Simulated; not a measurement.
# Sb4V2, PBE: a self-consistent calculation at fixed positions

Program: an electronic-structure code (development build), plane waves with its own PAW datasets. The cell is strained, with displaced atoms. It was generated, and needn't be a real material.

## Input

Lengths are in Å, energies in eV and positions fractional. Keys for the starting density, mixing and convergence are left out.

```yaml
crystal:
  lattice:
    - [-3.242557, 3.03802, 2.928536]
    - [3.248297, -3.112171, 3.021427]
    - [3.376223, 3.245837, -3.014754]
  atoms:
    - { symbol: Sb, position: [0.706983, 0.168648, 0.846408] }
    - { symbol: Sb, position: [0.174229, 0.328299, 0.474725] }
    - { symbol: Sb, position: [0.355477, 0.827012, 0.200236] }
    - { symbol: Sb, position: [0.839262, 0.637917, 0.500311] }
    - { symbol: V, position: [0.247363, 0.223228, 0.996669] }
    - { symbol: V, position: [0.698353, 0.725255, 0.986147] }
kpoints:
  mp_grid: { grid: [4, 4, 4], shift: [0.5, 0.0, 0.0] }
magnetization:
  spin_polarized: false
scf:
  occupations: { method: fermi_dirac }
  lower_state_search: "off"
hamiltonian:
  pseudopotentials: { kind: paw }
  xc: pbe
basis:
  ecutwfc: 420
```

## Result

- Free energy: -31762.3525 eV per cell, -5293.7254 eV per atom (its zero depends on the PAW datasets)
- Energy extrapolated to zero smearing: -31762.2558 eV per cell
- Valence electrons: 86
- k-points at the start of the run: 32
- Spin: not polarised

Electrons near each atom are the smooth valence density's integral over a sphere (radii in Å: Sb 1.40, V 1.40). The spheres may overlap, only waves up to 11 Å⁻¹ are summed, and the values aren't ionic charges.

| Atom | Electrons |
|---|---|
| Sb 1 | 13.24 |
| Sb 2 | 13.20 |
| Sb 3 | 13.19 |
| Sb 4 | 13.15 |
| V 5 | 12.20 |
| V 6 | 12.19 |

Long-wave Fourier components of the smooth valence density, as its integral over the cell times exp(-iG·r), in electrons:

| h k l | d, Å | Re | Im |
|---|---|---|---|
| 0 0 1 | 4.653 | 8.18 | -2.18 |
| 1 -1 0 | 4.464 | 8.10 | 3.51 |
| 0 1 0 | 4.431 | -1.75 | -1.19 |
| 1 0 -1 | 4.418 | 1.59 | 0.18 |
| 0 1 -1 | 4.376 | 2.13 | -1.60 |
| 1 0 0 | 4.263 | -1.91 | 0.95 |
| 1 -1 -1 | 3.310 | 0.33 | 1.96 |
| 1 -1 1 | 3.139 | 2.07 | 4.58 |
| 1 1 -1 | 2.974 | 18.9 | -5.49 |
| 1 0 -2 | 2.675 | 19.9 | 0.30 |
| 0 1 1 | 2.653 | 23.1 | -0.77 |
| 0 1 -2 | 2.618 | -24.5 | -4.09 |
| 1 -2 0 | 2.606 | -20.2 | 5.30 |
| 2 -1 -1 | 2.577 | -28.3 | 6.07 |

This state isn't known to be the ground state.
